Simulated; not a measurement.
# Ni10Th2, PBE: a self-consistent calculation at fixed positions

Program: an electronic-structure code (development build), plane waves with its own PAW datasets. The cell is disordered. It was generated, and needn't be a real material.

## Input

Lengths are in Å, energies in eV and positions fractional. Keys for the starting density, mixing and convergence are left out.

```yaml
crystal:
  lattice:
    - [5.692525, -0.373839, -0.268998]
    - [-0.616607, 5.385431, -0.869276]
    - [-0.789796, 0.376473, 5.788444]
  atoms:
    - { symbol: Ni, position: [0.194506, 0.937211, 0.731381] }
    - { symbol: Ni, position: [0.375052, 0.535267, 0.217368] }
    - { symbol: Ni, position: [0.690489, 0.373182, 0.159726] }
    - { symbol: Ni, position: [0.574524, 0.652778, 0.933318] }
    - { symbol: Ni, position: [0.350962, 0.560416, 0.587541] }
    - { symbol: Ni, position: [0.577933, 0.974956, 0.163352] }
    - { symbol: Ni, position: [0.447904, 0.943307, 0.486549] }
    - { symbol: Ni, position: [0.770731, 0.703337, 0.431898] }
    - { symbol: Ni, position: [0.821871, 0.028466, 0.707116] }
    - { symbol: Ni, position: [0.522446, 0.259696, 0.770838] }
    - { symbol: Th, position: [0.058649, 0.151783, 0.335356] }
    - { symbol: Th, position: [0.992613, 0.511766, 0.867437] }
kpoints:
  mp_grid: { grid: [3, 4, 3], shift: [0.5, 0.5, 0.5] }
magnetization:
  spin_polarized: false
scf:
  occupations: { method: fermi_dirac }
  lower_state_search: "off"
hamiltonian:
  pseudopotentials: { kind: paw }
  xc: pbe
basis:
  ecutwfc: 420
```

## Result

- Free energy: -84861.6929 eV per cell, -7071.8077 eV per atom (its zero depends on the PAW datasets)
- Energy extrapolated to zero smearing: -84861.4921 eV per cell
- Valence electrons: 204
- k-points at the start of the run: 18
- Spin: not polarised

Electrons near each atom are the smooth valence density's integral over a sphere (radii in Å: Ni 1.38, Th 1.40). The spheres may overlap, only waves up to 11 Å⁻¹ are summed, and the values aren't ionic charges.

| Atom | Electrons |
|---|---|
| Ni 1 | 17.99 |
| Ni 2 | 18.21 |
| Ni 3 | 18.34 |
| Ni 4 | 18.35 |
| Ni 5 | 18.23 |
| Ni 6 | 18.11 |
| Ni 7 | 18.34 |
| Ni 8 | 17.87 |
| Ni 9 | 18.02 |
| Ni 10 | 18.13 |
| Th 11 | 8.79 |
| Th 12 | 8.82 |

Long-wave Fourier components of the smooth valence density, as the integral over the cell of the density times exp(-iG·r), in electrons:

| h k l | d, Å | Re | Im |
|---|---|---|---|
| 0 0 1 | 5.716 | -12.5 | 10.6 |
| 1 0 0 | 5.513 | -57.3 | 15.6 |
| 0 1 0 | 5.376 | 1.53 | 16.2 |
| 1 0 -1 | 4.442 | -21.6 | 3.78 |
| 1 -1 0 | 4.269 | 6.94 | 11.6 |
| 0 1 -1 | 4.158 | -21.0 | -35.3 |
| 0 1 1 | 3.712 | -15.8 | 5.50 |
| 1 0 1 | 3.620 | 6.20 | 28.8 |
| 1 -1 -1 | 3.535 | -17.5 | -11.4 |
| 1 1 0 | 3.533 | 18.4 | -0.82 |
| 1 1 -1 | 3.323 | 22.7 | -23.8 |
| 1 -1 1 | 3.316 | 10.6 | -0.97 |
| 0 0 2 | 2.858 | -26.3 | -18.7 |
| 1 0 -2 | 2.777 | 1.35 | -9.64 |

This state isn't known to be the ground state. Spin polarisation was switched off, and a magnetic state may lie much lower.
